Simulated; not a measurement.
# GaHOCa, r2SCAN: a self-consistent calculation at fixed positions

Program: an electronic-structure code (development build), plane waves with its own PAW datasets. The cell is a known structure type with other elements put in, at an estimated volume. It was generated, and needn't be a real material.

## Input

Lengths are in Å, energies in eV and positions fractional. Keys for the starting density, mixing and convergence are left out.

```yaml
crystal:
  lattice:
    - [1.989122, 3.445255, 0.0]
    - [-1.989122, 3.445255, 0.0]
    - [0.0, 0.0, 4.599865]
  atoms:
    - { symbol: Ga, position: [0.6667, 0.6666, 0.5652] }
    - { symbol: H, position: [0.6667, 0.6666, 0.9293] }
    - { symbol: O, position: [0.3333, 0.3334, 0.4243] }
    - { symbol: Ca, position: [0.0, 0.0, 0.0] }
kpoints:
  mp_grid: { grid: [5, 5, 4], shift: [0.0, 0.0, 0.0] }
magnetization:
  spin_polarized: false
scf:
  occupations: { method: fermi_dirac }
  lower_state_search: "off"
hamiltonian:
  pseudopotentials: { kind: paw }
  xc: r2scan
basis:
  ecutwfc: 500
```

## Result

- Free energy: -6196.2726 eV per cell, -1549.0682 eV per atom (its zero depends on the PAW datasets)
- Energy extrapolated to zero smearing: -6196.2685 eV per cell
- Valence electrons: 30
- k-points at the start of the run: 33
- Spin: not polarised

Electrons near each atom are the smooth valence density's integral over a sphere (radii in Å: Ga 1.40, H 0.66, O 0.95, Ca 1.40). The spheres may overlap, only waves up to 11 Å⁻¹ are summed, and the values aren't ionic charges.

| Atom | Electrons |
|---|---|
| Ga 1 | 11.92 |
| H 2 | 0.70 |
| O 3 | 5.43 |
| Ca 4 | 8.37 |

Long-wave Fourier components of the smooth valence density, as its integral over the cell times exp(-iG·r), in electrons:

| h k l | d, Å | Re | Im |
|---|---|---|---|
| 0 0 1 | 4.600 | -6.66 | 2.13 |
| 0 1 0 | 3.445 | -1.53 | 4.90 |
| 1 0 0 | 3.445 | -1.52 | 4.90 |
| 1 1 0 | 3.445 | -1.52 | -4.90 |
| 0 1 1 | 2.757 | 5.82 | -3.95 |
| 0 1 -1 | 2.757 | 15.6 | -2.15 |
| 1 0 1 | 2.757 | 5.81 | -3.95 |
| 1 0 -1 | 2.757 | 15.6 | -2.15 |
| 1 1 1 | 2.757 | 15.6 | 2.15 |
| 1 1 -1 | 2.757 | 5.81 | 3.95 |
| 0 0 2 | 2.300 | 11.9 | -2.33 |
| 1 2 0 | 1.989 | 13.9 | 0.00 |
| 1 -1 0 | 1.989 | 13.9 | 0.00 |
| 2 1 0 | 1.989 | 13.9 | 0.00 |

This state isn't known to be the ground state.
